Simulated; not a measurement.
# Fe4As4Mn4, PBE: a self-consistent calculation at fixed positions

Program: an electronic-structure code (development build), plane waves with its own PAW datasets. The cell is a slab in vacuum. It was generated, and needn't be a real material.

## Input

Lengths are in Å, energies in eV and positions fractional. Keys for the starting density, mixing and convergence are left out.

```yaml
crystal:
  lattice:
    - [5.548254, 0.0, 0.0]
    - [-0.063539, -6.095094, 0.0]
    - [0.0, 0.0, 21.33191881]
  atoms:
    - { symbol: Fe, position: [0.61509, 0.015102, 0.48031263] }
    - { symbol: Fe, position: [0.102475, 0.976874, 0.60153608] }
    - { symbol: Fe, position: [0.097965, 0.027212, 0.48621395] }
    - { symbol: Fe, position: [0.580763, 0.992559, 0.59674111] }
    - { symbol: As, position: [0.862819, 0.766245, 0.41275746] }
    - { symbol: As, position: [0.338724, 0.747638, 0.54049795] }
    - { symbol: As, position: [0.352078, 0.226144, 0.40089063] }
    - { symbol: As, position: [0.841023, 0.203718, 0.52774374] }
    - { symbol: Mn, position: [0.873445, 0.353059, 0.41861926] }
    - { symbol: Mn, position: [0.263367, 0.389316, 0.53746045] }
    - { symbol: Mn, position: [0.381823, 0.669403, 0.39846392] }
    - { symbol: Mn, position: [0.825786, 0.716521, 0.53983612] }
kpoints:
  mp_grid: { grid: [3, 3, 1], shift: [0.5, 0.5, 0.0] }
magnetization:
  spin_polarized: false
scf:
  occupations: { method: fermi_dirac }
  lower_state_search: "off"
hamiltonian:
  pseudopotentials: { kind: paw }
  xc: pbe
efield:
  axis: 3
  dipole_correction: true
basis:
  ecutwfc: 420
```

## Result

- Free energy: -52926.3726 eV per cell, -4410.5310 eV per atom (its zero depends on the PAW datasets)
- Energy extrapolated to zero smearing: -52925.7507 eV per cell
- Valence electrons: 184
- k-points at the start of the run: 5
- Spin: not polarised

Electrons near each atom are the smooth valence density's integral over a sphere (radii in Å: Fe 1.40, As 1.40, Mn 1.40). The spheres may overlap, only waves up to 11 Å⁻¹ are summed, and the values aren't ionic charges.

| Atom | Electrons |
|---|---|
| Fe 1 | 16.32 |
| Fe 2 | 15.52 |
| Fe 3 | 16.31 |
| Fe 4 | 15.59 |
| As 5 | 13.99 |
| As 6 | 14.49 |
| As 7 | 13.85 |
| As 8 | 15.19 |
| Mn 9 | 14.11 |
| Mn 10 | 14.28 |
| Mn 11 | 13.87 |
| Mn 12 | 14.27 |

Long-wave Fourier components of the smooth valence density, as its integral over the cell times exp(-iG·r), in electrons:

| h k l | d, Å | Re | Im |
|---|---|---|---|
| 0 0 1 | 21.332 | -165 | -3.89 |
| 0 0 2 | 10.666 | 115 | 4.33 |
| 0 0 3 | 7.111 | -53.2 | 0.33 |
| 0 1 0 | 6.095 | 36.9 | 5.15 |
| 0 1 1 | 5.861 | -36.7 | 13.3 |
| 0 1 -1 | 5.861 | -29.7 | -20.9 |
| 1 0 0 | 5.548 | 5.28 | -1.98 |
| 1 0 1 | 5.369 | -5.14 | 2.41 |
| 1 0 -1 | 5.369 | -7.18 | -1.74 |
| 0 0 4 | 5.333 | 0.30 | -9.29 |
| 0 1 2 | 5.292 | 30.2 | -25.6 |
| 0 1 -2 | 5.292 | 17.3 | 26.1 |
| 1 0 2 | 4.922 | 5.25 | 1.09 |
| 1 0 -2 | 4.922 | 11.1 | 6.03 |

This state isn't known to be the ground state.
